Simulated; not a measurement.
# H4Dy2, PBE: a self-consistent calculation at fixed positions

Program: an electronic-structure code (development build), plane waves with its own PAW datasets. The cell is a known structure type with other elements put in, at an estimated volume. It was generated, and needn't be a real material.

## Input

Lengths are in Å, energies in eV and positions fractional. Keys for the starting density, mixing and convergence are left out.

```yaml
crystal:
  lattice:
    - [0.0, 3.62799298, 0.0]
    - [1.81399649, -1.81399649, 2.42415401]
    - [-3.62799298, 0.0, 4.84830802]
  atoms:
    - { symbol: H, position: [0.125, 0.25, 0.625] }
    - { symbol: H, position: [0.625, 0.25, 0.125] }
    - { symbol: H, position: [0.375, 0.75, 0.875] }
    - { symbol: H, position: [0.875, 0.75, 0.375] }
    - { symbol: Dy, position: [0.0, 0.0, 0.0], spin: 5.0 }
    - { symbol: Dy, position: [0.5, 0.0, 0.5], spin: 5.0 }
kpoints:
  mp_grid: { grid: [6, 6, 3], shift: [0.0, 0.0, 0.0] }
magnetization:
  spin_polarized: true
scf:
  occupations: { method: tetrahedron }
hamiltonian:
  pseudopotentials: { kind: paw }
  xc: pbe
basis:
  ecutwfc: 420
```

## Result

- Free energy: -21277.6527 eV per cell, -3546.2755 eV per atom (its zero depends on the PAW datasets)
- Valence electrons: 44
- k-points at the start of the run: 34
- Spin: collinear
- Total spin moment of the cell: about 9.4 μB

Electrons near each atom are the smooth valence density's integral over a sphere (radii in Å: H 0.66, Dy 1.40). The spheres may overlap, only waves up to 11 Å⁻¹ are summed, and the values aren't ionic charges. The spin moments are the program's own, from other spheres that don't overlap.

| Atom | Electrons | Spin moment, μB |
|---|---|---|
| H 1 | 0.72 | 0.00 |
| H 2 | 0.72 | 0.00 |
| H 3 | 0.72 | 0.00 |
| H 4 | 0.72 | 0.00 |
| Dy 5 | 17.93 | 4.64 |
| Dy 6 | 17.93 | 4.64 |

Long-wave Fourier components of the smooth valence density, as the integral over the cell of the density times exp(-iG·r), in electrons:

| h k l | d, Å | Re | Im |
|---|---|---|---|
| 0 0 2 | 2.905 | 24.6 | 0.00 |
| 0 1 0 | 2.905 | 24.5 | 0.00 |
| 1 0 1 | 2.905 | 24.5 | 0.00 |
| 1 -1 -1 | 2.905 | 24.5 | 0.00 |
| 1 0 -1 | 2.565 | 19.6 | 0.00 |
| 1 -1 1 | 2.565 | 19.6 | 0.00 |
| 0 1 2 | 2.424 | 18.6 | 0.00 |
| 0 1 -2 | 1.814 | 16.9 | 0.00 |
| 2 -1 0 | 1.814 | 16.8 | 0.00 |
| 1 -1 -3 | 1.762 | 16.0 | 0.00 |
| 1 0 3 | 1.762 | 16.0 | 0.00 |
| 1 1 1 | 1.762 | 16.0 | 0.00 |
| 1 -2 -1 | 1.762 | 16.0 | 0.00 |
| 1 0 -3 | 1.539 | 11.5 | 0.00 |

This state isn't known to be the ground state. An open f shell has many self-consistent states, and a run often ends in a higher one.
